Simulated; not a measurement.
# Ir4Cm2, PBE: a self-consistent calculation at fixed positions

Program: an electronic-structure code (development build), plane waves with its own PAW datasets. The cell is strained, with displaced atoms. It was generated, and needn't be a real material.

## Input

Lengths are in Å, energies in eV and positions fractional. Keys for the starting density, mixing and convergence are left out.

```yaml
crystal:
  lattice:
    - [0.11864, 3.772206, 3.688922]
    - [3.920156, 0.024186, 3.783376]
    - [3.858255, 3.804759, 0.086087]
  atoms:
    - { symbol: Ir, position: [0.651081, 0.6931, 0.555698] }
    - { symbol: Ir, position: [0.183444, 0.571233, 0.559774] }
    - { symbol: Ir, position: [0.651368, 0.667914, 0.042299] }
    - { symbol: Ir, position: [0.676616, 0.11226, 0.659111] }
    - { symbol: Cm, position: [0.007779, 0.985536, 0.997155] }
    - { symbol: Cm, position: [0.298084, 0.24362, 0.234272] }
kpoints:
  mp_grid: { grid: [4, 4, 4], shift: [0.5, 0.5, 0.0] }
magnetization:
  spin_polarized: false
scf:
  occupations: { method: fermi_dirac }
  lower_state_search: "off"
hamiltonian:
  pseudopotentials: { kind: paw }
  xc: pbe
basis:
  ecutwfc: 420
```

## Result

- Free energy: -80123.9520 eV per cell, -13353.9920 eV per atom (its zero depends on the PAW datasets)
- Energy extrapolated to zero smearing: -80123.4702 eV per cell
- Valence electrons: 104
- k-points at the start of the run: 32
- Spin: not polarised

Electrons near each atom are the smooth valence density's integral over a sphere (radii in Å: Ir 1.40, Cm 1.40). The spheres may overlap, only waves up to 11 Å⁻¹ are summed, and the values aren't ionic charges.

| Atom | Electrons |
|---|---|
| Ir 1 | 16.20 |
| Ir 2 | 16.16 |
| Ir 3 | 16.42 |
| Ir 4 | 16.38 |
| Cm 5 | 15.75 |
| Cm 6 | 15.70 |

Long-wave Fourier components of the smooth valence density, as its integral over the cell times exp(-iG·r), in electrons:

| h k l | d, Å | Re | Im |
|---|---|---|---|
| 1 1 1 | 4.435 | -0.16 | -4.81 |
| 0 1 0 | 4.398 | 0.70 | 8.95 |
| 0 0 1 | 4.301 | -4.55 | 4.03 |
| 1 0 0 | 4.253 | -6.47 | 7.83 |
| 0 1 1 | 3.826 | 7.02 | 2.37 |
| 1 0 1 | 3.776 | -7.36 | 3.46 |
| 1 1 0 | 3.690 | -7.99 | 6.30 |
| 1 2 1 | 2.722 | 16.7 | 12.8 |
| 1 1 2 | 2.708 | 14.3 | -6.70 |
| 1 -1 0 | 2.668 | 18.5 | 8.38 |
| 0 1 -1 | 2.643 | 16.3 | -3.42 |
| 2 1 1 | 2.635 | 13.4 | -7.75 |
| 1 0 -1 | 2.595 | 18.2 | 2.00 |
| 1 2 2 | 2.337 | 12.3 | -24.6 |

This state isn't known to be the ground state.
